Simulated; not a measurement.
# In4Au2Ca2, PBE: a self-consistent calculation at fixed positions

Program: an electronic-structure code (development build), plane waves with its own PAW datasets. The cell matches entry 1510060 of the Crystallography Open Database, at 0.990 times its volume per atom.

## Input

Lengths are in Å, energies in eV and positions fractional. Keys for the starting density, mixing and convergence are left out.

```yaml
crystal:
  lattice:
    - [4.54887, 0.0, 0.0]
    - [2.274435, -5.356771, 0.0]
    - [0.0, 0.0, -7.572545]
  atoms:
    - { symbol: In, position: [0.36418, 0.27164, 0.94871] }
    - { symbol: In, position: [0.63582, 0.72836, 0.44871] }
    - { symbol: In, position: [0.63582, 0.72836, 0.05129] }
    - { symbol: In, position: [0.36418, 0.27164, 0.55129] }
    - { symbol: Au, position: [0.78843, 0.42314, 0.75] }
    - { symbol: Au, position: [0.21157, 0.57686, 0.25] }
    - { symbol: Ca, position: [0.07451, 0.85098, 0.75] }
    - { symbol: Ca, position: [0.92549, 0.14902, 0.25] }
kpoints:
  mp_grid: { grid: [4, 4, 3], shift: [0.0, 0.0, 0.0] }
magnetization:
  spin_polarized: false
scf:
  occupations: { method: fermi_dirac, width: 0.0422 }
  lower_state_search: "off"
hamiltonian:
  pseudopotentials: { kind: paw }
  xc: pbe
basis:
  ecutwfc: 420
```

## Result

- Free energy: -52327.8958 eV per cell, -6540.9870 eV per atom (its zero depends on the PAW datasets)
- Energy extrapolated to zero smearing: -52327.8901 eV per cell
- Valence electrons: 110
- k-points at the start of the run: 14
- Spin: not polarised

Electrons near each atom are the smooth valence density's integral over a sphere (radii in Å: In 1.40, Au 1.40, Ca 1.40). The spheres may overlap, only waves up to 11 Å⁻¹ are summed, and the values aren't ionic charges.

| Atom | Electrons |
|---|---|
| In 1 | 11.54 |
| In 2 | 11.54 |
| In 3 | 11.54 |
| In 4 | 11.54 |
| Au 5 | 17.95 |
| Au 6 | 17.95 |
| Ca 7 | 8.44 |
| Ca 8 | 8.44 |

Long-wave Fourier components of the smooth valence density, as its integral over the cell times exp(-iG·r), in electrons:

| h k l | d, Å | Re | Im |
|---|---|---|---|
| 0 1 0 | 5.357 | -25.0 | 0.00 |
| 0 1 1 | 4.373 | 14.6 | 0.00 |
| 0 1 -1 | 4.373 | -14.6 | 0.00 |
| 1 0 0 | 4.187 | -5.61 | 0.00 |
| 1 1 0 | 4.187 | -5.61 | 0.00 |
| 0 0 2 | 3.786 | -12.2 | 0.00 |
| 1 0 1 | 3.664 | -12.3 | 0.00 |
| 1 0 -1 | 3.664 | 12.3 | 0.00 |
| 1 1 1 | 3.664 | 12.3 | 0.00 |
| 1 1 -1 | 3.664 | -12.3 | 0.00 |
| 0 1 2 | 3.092 | 11.2 | 0.00 |
| 0 1 -2 | 3.092 | 11.2 | 0.00 |
| 1 2 0 | 2.809 | 10.9 | 0.00 |
| 1 -1 0 | 2.809 | 10.9 | 0.00 |

This state isn't known to be the ground state.
